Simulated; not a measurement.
# CuMoS2, HSE06: a self-consistent calculation at fixed positions

Program: an electronic-structure code (development build), plane waves with its own PAW datasets. The cell is a known structure type with other elements put in, at an estimated volume. It was generated, and needn't be a real material.

## Input

Lengths are in Å, energies in eV and positions fractional. Keys for the starting density, mixing and convergence are left out.

```yaml
crystal:
  lattice:
    - [1.787795, 3.096548, 0.0]
    - [-1.787795, 3.096548, 0.0]
    - [0.0, -2.064366, 6.388999]
  atoms:
    - { symbol: Cu, position: [0.1475, 0.1475, 0.4425] }
    - { symbol: Mo, position: [0.0, 0.0, 0.0] }
    - { symbol: S, position: [0.2661, 0.2661, 0.7983] }
    - { symbol: S, position: [0.7417, 0.7417, 0.2251] }
kpoints:
  mp_grid: { grid: [4, 4, 2], shift: [0, 0, 0] }
magnetization:
  spin_polarized: false
scf:
  occupations: { method: gaussian, width: 0.1848 }
hamiltonian:
  pseudopotentials: { kind: paw }
  xc: hse06
basis:
  ecutwfc: 420
```

## Result

The hybrid ran on the mesh above. Its free energy and density were then corrected to a 6×6×3 mesh, by adding the change that a PBE run showed between the two meshes.

- Free energy: -13388.2492 eV per cell, -3347.0623 eV per atom (its zero depends on the PAW datasets)
- Valence electrons: 45
- k-points at the start of the run: 14
- Spin: not polarised

Electrons near each atom are the smooth valence density's integral over a sphere (radii in Å: Cu 1.40, Mo 1.40, S 1.32). The spheres may overlap, only waves up to 11 Å⁻¹ are summed, and the values aren't ionic charges.

| Atom | Electrons |
|---|---|
| Cu 1 | 18.51 |
| Mo 2 | 12.62 |
| S 3 | 5.58 |
| S 4 | 5.55 |

Long-wave Fourier components of the smooth valence density, as its integral over the cell times exp(-iG·r), in electrons:

| h k l | d, Å | Re | Im |
|---|---|---|---|
| 0 0 1 | 6.389 | -2.33 | -6.42 |
| 0 0 2 | 3.195 | 14.2 | 10.7 |
| 1 0 0 | 3.057 | 16.3 | -11.8 |
| 1 1 -1 | 3.057 | 16.2 | 11.8 |
| 0 1 0 | 3.057 | 16.3 | -11.8 |
| 1 1 0 | 2.947 | -1.53 | -13.7 |
| 0 1 -1 | 2.947 | -1.52 | 13.7 |
| 1 0 -1 | 2.947 | -1.52 | 13.7 |
| 1 0 1 | 2.601 | -1.38 | 6.93 |
| 0 1 1 | 2.601 | -1.38 | 6.93 |
| 1 1 -2 | 2.601 | -1.37 | -6.93 |
| 1 0 -2 | 2.409 | 3.63 | -13.2 |
| 0 1 -2 | 2.409 | 3.63 | -13.2 |
| 1 1 1 | 2.409 | 3.61 | 13.2 |

This state isn't known to be the ground state.
